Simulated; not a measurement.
# Li5Sb4, r2SCAN: a self-consistent calculation at fixed positions

Program: an electronic-structure code (development build), plane waves with its own PAW datasets. The cell is a known structure type with other elements put in, at an estimated volume. It was generated, and needn't be a real material.

## Input

Lengths are in Å, energies in eV and positions fractional. Keys for the starting density, mixing and convergence are left out.

```yaml
crystal:
  lattice:
    - [0.0, 0.0, 3.377061]
    - [4.87884, -4.87884, 1.68853]
    - [4.87884, 4.87884, -1.68853]
  atoms:
    - { symbol: Li, position: [0.0, 0.0, 0.0] }
    - { symbol: Li, position: [0.31212, 0.05866, 0.6829] }
    - { symbol: Li, position: [0.37078, 0.3171, 0.05866] }
    - { symbol: Li, position: [0.68788, 0.94134, 0.3171] }
    - { symbol: Li, position: [0.62922, 0.6829, 0.94134] }
    - { symbol: Sb, position: [0.05161, 0.24427, 0.34749] }
    - { symbol: Sb, position: [0.29588, 0.65251, 0.24427] }
    - { symbol: Sb, position: [0.94839, 0.75573, 0.65251] }
    - { symbol: Sb, position: [0.70412, 0.34749, 0.75573] }
kpoints:
  mp_grid: { grid: [6, 3, 3], shift: [0.5, 0.5, 0.5] }
magnetization:
  spin_polarized: false
scf:
  occupations: { method: cold, width: 0.0138 }
  lower_state_search: "off"
hamiltonian:
  pseudopotentials: { kind: paw }
  xc: r2scan
basis:
  ecutwfc: 500
```

## Result

- Free energy: -27023.1099 eV per cell, -3002.5678 eV per atom (its zero depends on the PAW datasets)
- Energy extrapolated to zero smearing: -27023.1098 eV per cell
- Valence electrons: 75
- k-points at the start of the run: 27
- Spin: not polarised

Electrons near each atom are the smooth valence density's integral over a sphere (radii in Å: Li 1.40, Sb 1.40). The spheres may overlap, only waves up to 11 Å⁻¹ are summed, and the values aren't ionic charges.

| Atom | Electrons |
|---|---|
| Li 1 | 2.74 |
| Li 2 | 3.07 |
| Li 3 | 3.07 |
| Li 4 | 3.07 |
| Li 5 | 3.07 |
| Sb 6 | 13.13 |
| Sb 7 | 13.12 |
| Sb 8 | 13.13 |
| Sb 9 | 13.12 |

Long-wave Fourier components of the smooth valence density, as its integral over the cell times exp(-iG·r), in electrons:

| h k l | d, Å | Re | Im |
|---|---|---|---|
| 0 1 0 | 6.900 | -8.96 | 0.00 |
| 0 0 1 | 6.900 | -8.97 | 0.00 |
| 0 1 1 | 4.879 | -2.35 | 0.00 |
| 0 1 -1 | 4.879 | -2.35 | 0.00 |
| 0 2 0 | 3.450 | -24.1 | 0.00 |
| 0 0 2 | 3.450 | -24.1 | 0.00 |
| 1 0 0 | 3.191 | 10.2 | 0.00 |
| 1 0 -1 | 3.191 | 10.2 | 0.00 |
| 1 1 0 | 3.191 | 10.2 | 0.00 |
| 1 1 -1 | 3.191 | 10.2 | 0.00 |
| 0 2 1 | 3.086 | -6.24 | 0.00 |
| 0 2 -1 | 3.086 | 23.2 | 0.00 |
| 0 1 2 | 3.086 | 23.2 | 0.00 |
| 0 1 -2 | 3.086 | -6.26 | 0.00 |

This state isn't known to be the ground state.
